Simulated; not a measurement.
# Au2O4ClGd, PBE: a self-consistent calculation at fixed positions

Program: an electronic-structure code (development build), plane waves with its own PAW datasets. The cell is a known structure type with other elements put in, then strained and with its atoms displaced. It was generated, and needn't be a real material.

## Input

Lengths are in Å, energies in eV and positions fractional. Keys for the starting density, mixing and convergence are left out.

```yaml
crystal:
  lattice:
    - [3.555806, 0.004859, -0.006403]
    - [0.004859, 3.447269, -0.035119]
    - [-0.014739, -0.080842, 8.164505]
  atoms:
    - { symbol: Au, position: [0.504188, 0.483278, 0.71856] }
    - { symbol: Au, position: [0.519728, 0.495891, 0.271242] }
    - { symbol: O, position: [0.488788, 0.99779, 0.838845] }
    - { symbol: O, position: [0.99627, 0.524346, 0.837822] }
    - { symbol: O, position: [0.503815, 0.021919, 0.152151] }
    - { symbol: O, position: [0.989698, 0.503212, 0.157125] }
    - { symbol: Cl, position: [0.995724, 0.994953, 0.501732] }
    - { symbol: Gd, position: [0.008346, 0.98391, 0.004832] }
kpoints:
  mp_grid: { grid: [5, 5, 3], shift: [0.5, 0.0, 0.5] }
magnetization:
  spin_polarized: false
scf:
  occupations: { method: fermi_dirac }
  lower_state_search: "off"
hamiltonian:
  pseudopotentials: { kind: paw }
  xc: pbe
basis:
  ecutwfc: 420
```

## Result

- Free energy: -38965.3983 eV per cell, -4870.6748 eV per atom (its zero depends on the PAW datasets)
- Energy extrapolated to zero smearing: -38965.0671 eV per cell
- Valence electrons: 87
- k-points at the start of the run: 38
- Spin: not polarised

Electrons near each atom are the smooth valence density's integral over a sphere (radii in Å: Au 1.40, O 0.95, Cl 1.28, Gd 1.40). The spheres may overlap, only waves up to 11 Å⁻¹ are summed, and the values aren't ionic charges.

| Atom | Electrons |
|---|---|
| Au 1 | 18.20 |
| Au 2 | 18.34 |
| O 3 | 5.78 |
| O 4 | 5.77 |
| O 5 | 5.86 |
| O 6 | 5.84 |
| Cl 7 | 6.16 |
| Gd 8 | 16.63 |

Long-wave Fourier components of the smooth valence density, as its integral over the cell times exp(-iG·r), in electrons:

| h k l | d, Å | Re | Im |
|---|---|---|---|
| 0 0 1 | 8.163 | 16.8 | -0.32 |
| 0 0 2 | 4.082 | -17.3 | -2.98 |
| 1 0 0 | 3.556 | -9.87 | 1.67 |
| 0 1 0 | 3.447 | -9.80 | -0.14 |
| 1 0 -1 | 3.264 | 9.65 | -0.58 |
| 1 0 1 | 3.256 | 13.0 | -1.16 |
| 0 1 -1 | 3.198 | 11.6 | 1.36 |
| 0 1 1 | 3.153 | 11.2 | 1.44 |
| 0 0 3 | 2.721 | 0.22 | -0.92 |
| 1 0 -2 | 2.686 | 31.6 | -2.70 |
| 1 0 2 | 2.676 | 31.9 | -1.20 |
| 0 1 -2 | 2.660 | 33.4 | 1.51 |
| 0 1 2 | 2.608 | 30.1 | 2.70 |
| 1 1 0 | 2.478 | 15.1 | 1.02 |

This state isn't known to be the ground state.
